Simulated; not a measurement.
# Sm2Cd2, PBE +U: a self-consistent calculation at fixed positions

Program: an electronic-structure code (development build), plane waves with its own PAW datasets. The cell matches entry 1524567 of the Crystallography Open Database, at 0.977 times its volume per atom.

## Input

Lengths are in Å, energies in eV and positions fractional. Keys for the starting density, mixing and convergence are left out.

```yaml
crystal:
  lattice:
    - [3.74165483, 0.0, 0.0]
    - [0.0, 7.48330965, 0.0]
    - [0.0, 0.0, 3.74165483]
  atoms:
    - { symbol: Sm, position: [0.5, 0.25, 0.5], spin: 5.0 }
    - { symbol: Sm, position: [0.5, 0.75, 0.5], spin: -5.0 }
    - { symbol: Cd, position: [0.0, 0.0, 0.0] }
    - { symbol: Cd, position: [0.0, 0.5, 0.0] }
kpoints:
  mp_grid: { grid: [5, 3, 5], shift: [0.0, 0.5, 0.0] }
magnetization:
  spin_polarized: true
scf:
  occupations: { method: fermi_dirac }
hamiltonian:
  pseudopotentials: { kind: paw }
  xc: pbe
  hubbard:
    projectors: all-electron-ortho-atomic
    sites: [{ species: Sm, l: f, u: 8.2, j: 0.7 }]
basis:
  ecutwfc: 420
```

## Result

- Free energy: -32997.7648 eV per cell, -8249.4412 eV per atom (its zero depends on the PAW datasets)
- Energy extrapolated to zero smearing: -32997.7377 eV per cell
- Valence electrons: 72
- k-points at the start of the run: 12
- Spin: collinear
- Total spin moment of the cell: about 0.0 μB

Electrons near each atom are the smooth valence density's integral over a sphere (radii in Å: Sm 1.40, Cd 1.40). The spheres may overlap, only waves up to 11 Å⁻¹ are summed, and the values aren't ionic charges. The spin moments are the program's own, from other spheres that don't overlap.

| Atom | Electrons | Spin moment, μB |
|---|---|---|
| Sm 1 | 13.90 | 5.94 |
| Sm 2 | 13.90 | -5.94 |
| Cd 3 | 18.85 | 0.00 |
| Cd 4 | 18.85 | 0.00 |

Long-wave Fourier components of the smooth valence density, as its integral over the cell times exp(-iG·r), in electrons:

| h k l | d, Å | Re | Im |
|---|---|---|---|
| 0 0 1 | 3.742 | 9.50 | 0.00 |
| 1 0 0 | 3.742 | 9.50 | 0.00 |
| 0 2 0 | 3.742 | 9.51 | 0.00 |
| 1 0 1 | 2.646 | 40.0 | 0.00 |
| 1 0 -1 | 2.646 | 40.0 | 0.00 |
| 0 2 1 | 2.646 | 40.0 | 0.00 |
| 0 2 -1 | 2.646 | 40.0 | 0.00 |
| 1 2 0 | 2.646 | 40.0 | 0.00 |
| 1 -2 0 | 2.646 | 40.0 | 0.00 |
| 1 2 1 | 2.160 | 7.94 | 0.00 |
| 1 2 -1 | 2.160 | 7.94 | 0.00 |
| 1 -2 1 | 2.160 | 7.94 | 0.00 |
| 1 -2 -1 | 2.160 | 7.94 | 0.00 |
| 0 0 2 | 1.871 | 26.1 | 0.00 |

This state isn't known to be the ground state. An open f shell has many self-consistent states, and a run often ends in a higher one.
